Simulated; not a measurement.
# P2Pd2Ba, r2SCAN: a self-consistent calculation at fixed positions

Program: an electronic-structure code (development build), plane waves with its own PAW datasets. The cell is a known structure type with other elements put in, at an estimated volume. It was generated, and needn't be a real material.

## Input

Lengths are in Å, energies in eV and positions fractional. Keys for the starting density, mixing and convergence are left out.

```yaml
crystal:
  lattice:
    - [0.0, 4.004181, 0.0]
    - [4.004181, 0.0, 0.0]
    - [2.002091, 2.002091, -6.378683]
  atoms:
    - { symbol: P, position: [0.3523, 0.3523, 0.2954] }
    - { symbol: P, position: [0.6477, 0.6477, 0.7046] }
    - { symbol: Pd, position: [0.75, 0.25, 0.5] }
    - { symbol: Pd, position: [0.25, 0.75, 0.5] }
    - { symbol: Ba, position: [0.0, 0.0, 0.0] }
kpoints:
  mp_grid: { grid: [5, 5, 3], shift: [0.5, 0.5, 0.5] }
magnetization:
  spin_polarized: false
scf:
  occupations: { method: fermi_dirac }
  lower_state_search: "off"
hamiltonian:
  pseudopotentials: { kind: paw }
  xc: r2scan
basis:
  ecutwfc: 500
```

## Result

- Free energy: -21458.3750 eV per cell, -4291.6750 eV per atom (its zero depends on the PAW datasets)
- Energy extrapolated to zero smearing: -21458.3231 eV per cell
- Valence electrons: 56
- k-points at the start of the run: 24
- Spin: not polarised

Electrons near each atom are the smooth valence density's integral over a sphere (radii in Å: P 1.39, Pd 1.40, Ba 1.40). The spheres may overlap, only waves up to 11 Å⁻¹ are summed, and the values aren't ionic charges.

| Atom | Electrons |
|---|---|
| P 1 | 4.80 |
| P 2 | 4.80 |
| Pd 3 | 17.64 |
| Pd 4 | 17.64 |
| Ba 5 | 7.37 |

Long-wave Fourier components of the smooth valence density, as its integral over the cell times exp(-iG·r), in electrons:

| h k l | d, Å | Re | Im |
|---|---|---|---|
| 0 0 1 | 6.379 | -27.1 | 0.00 |
| 0 1 0 | 3.820 | 1.64 | 0.00 |
| 0 1 1 | 3.820 | 1.64 | 0.00 |
| 1 0 0 | 3.820 | 1.64 | 0.00 |
| 1 0 1 | 3.820 | 1.64 | 0.00 |
| 0 0 2 | 3.189 | 24.6 | 0.00 |
| 0 1 2 | 2.915 | 6.22 | 0.00 |
| 0 1 -1 | 2.915 | 6.22 | 0.00 |
| 1 0 2 | 2.915 | 6.22 | 0.00 |
| 1 0 -1 | 2.915 | 6.22 | 0.00 |
| 1 1 1 | 2.831 | -16.1 | 0.00 |
| 1 -1 0 | 2.831 | -16.1 | 0.00 |
| 1 1 0 | 2.588 | 22.3 | 0.00 |
| 1 -1 1 | 2.588 | 22.3 | 0.00 |

This state isn't known to be the ground state.
